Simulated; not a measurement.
# Cl4Cd2S4Rb4, PBEsol: a self-consistent calculation at fixed positions

Program: an electronic-structure code (development build), plane waves with its own PAW datasets. The cell is a slab in vacuum. It was generated, and needn't be a real material.

## Input

Lengths are in Å, energies in eV and positions fractional. Keys for the starting density, mixing and convergence are left out.

```yaml
crystal:
  lattice:
    - [6.72794, 0.0, 0.0]
    - [0.046229, 10.754222, 0.0]
    - [0.0, 0.0, 19.030147]
  atoms:
    - { symbol: Cl, position: [0.456599, 0.243925, 0.083018] }
    - { symbol: Cl, position: [0.229991, 0.750828, 0.119413] }
    - { symbol: Cd, position: [0.820717, 0.24068, 0.056338] }
    - { symbol: Cd, position: [0.073065, 0.764357, 0.23479] }
    - { symbol: S, position: [0.923768, 0.063165, 0.114942] }
    - { symbol: S, position: [0.171986, 0.98019, 0.299164] }
    - { symbol: S, position: [0.943995, 0.438578, 0.104426] }
    - { symbol: S, position: [0.172894, 0.549984, 0.297412] }
    - { symbol: Cl, position: [0.479329, 0.234158, 0.246927] }
    - { symbol: Cl, position: [0.716848, 0.766353, 0.208108] }
    - { symbol: Rb, position: [0.473117, 0.014006, 0.152026] }
    - { symbol: Rb, position: [0.463994, 0.53966, 0.154185] }
    - { symbol: Rb, position: [0.010261, 0.282603, 0.249149] }
    - { symbol: Rb, position: [0.825534, 0.760979, 0.032189] }
kpoints:
  mp_grid: { grid: [3, 2, 1], shift: [0.0, 0.0, 0.0] }
magnetization:
  spin_polarized: false
scf:
  occupations: { method: cold, width: 0.2407 }
  lower_state_search: "off"
hamiltonian:
  pseudopotentials: { kind: paw }
  xc: pbesol
basis:
  ecutwfc: 420
```

## Result

- Free energy: -37025.7232 eV per cell, -2644.6945 eV per atom (its zero depends on the PAW datasets)
- Energy extrapolated to zero smearing: -37025.6866 eV per cell
- Valence electrons: 128
- k-points at the start of the run: 4
- Spin: not polarised

Electrons near each atom are the smooth valence density's integral over a sphere (radii in Å: Cl 1.28, Cd 1.40, S 1.32, Rb 1.40). The spheres may overlap, only waves up to 11 Å⁻¹ are summed, and the values aren't ionic charges.

| Atom | Electrons |
|---|---|
| Cl 1 | 6.18 |
| Cl 2 | 6.25 |
| Cd 3 | 18.82 |
| Cd 4 | 18.69 |
| S 5 | 5.15 |
| S 6 | 4.88 |
| S 7 | 5.07 |
| S 8 | 4.95 |
| Cl 9 | 6.11 |
| Cl 10 | 6.20 |
| Rb 11 | 7.51 |
| Rb 12 | 7.48 |
| Rb 13 | 7.45 |
| Rb 14 | 7.43 |

Long-wave Fourier components of the smooth valence density, as its integral over the cell times exp(-iG·r), in electrons:

| h k l | d, Å | Re | Im |
|---|---|---|---|
| 0 0 1 | 19.030 | 57.4 | -92.1 |
| 0 1 0 | 10.754 | 3.81 | -0.74 |
| 0 0 2 | 9.515 | -26.2 | -55.2 |
| 0 1 1 | 9.363 | 9.61 | -13.6 |
| 0 1 -1 | 9.363 | -5.61 | -8.39 |
| 0 1 2 | 7.126 | -6.42 | -24.6 |
| 0 1 -2 | 7.126 | 5.39 | -20.7 |
| 1 0 0 | 6.728 | 21.9 | 3.82 |
| 0 0 3 | 6.343 | -10.0 | -2.51 |
| 1 0 1 | 6.343 | -4.81 | 4.86 |
| 1 0 -1 | 6.343 | 14.5 | 36.0 |
| 1 1 0 | 5.715 | 17.7 | 14.1 |
| 1 -1 0 | 5.693 | -19.1 | -10.3 |
| 1 0 2 | 5.493 | 6.26 | 30.6 |

This state isn't known to be the ground state.
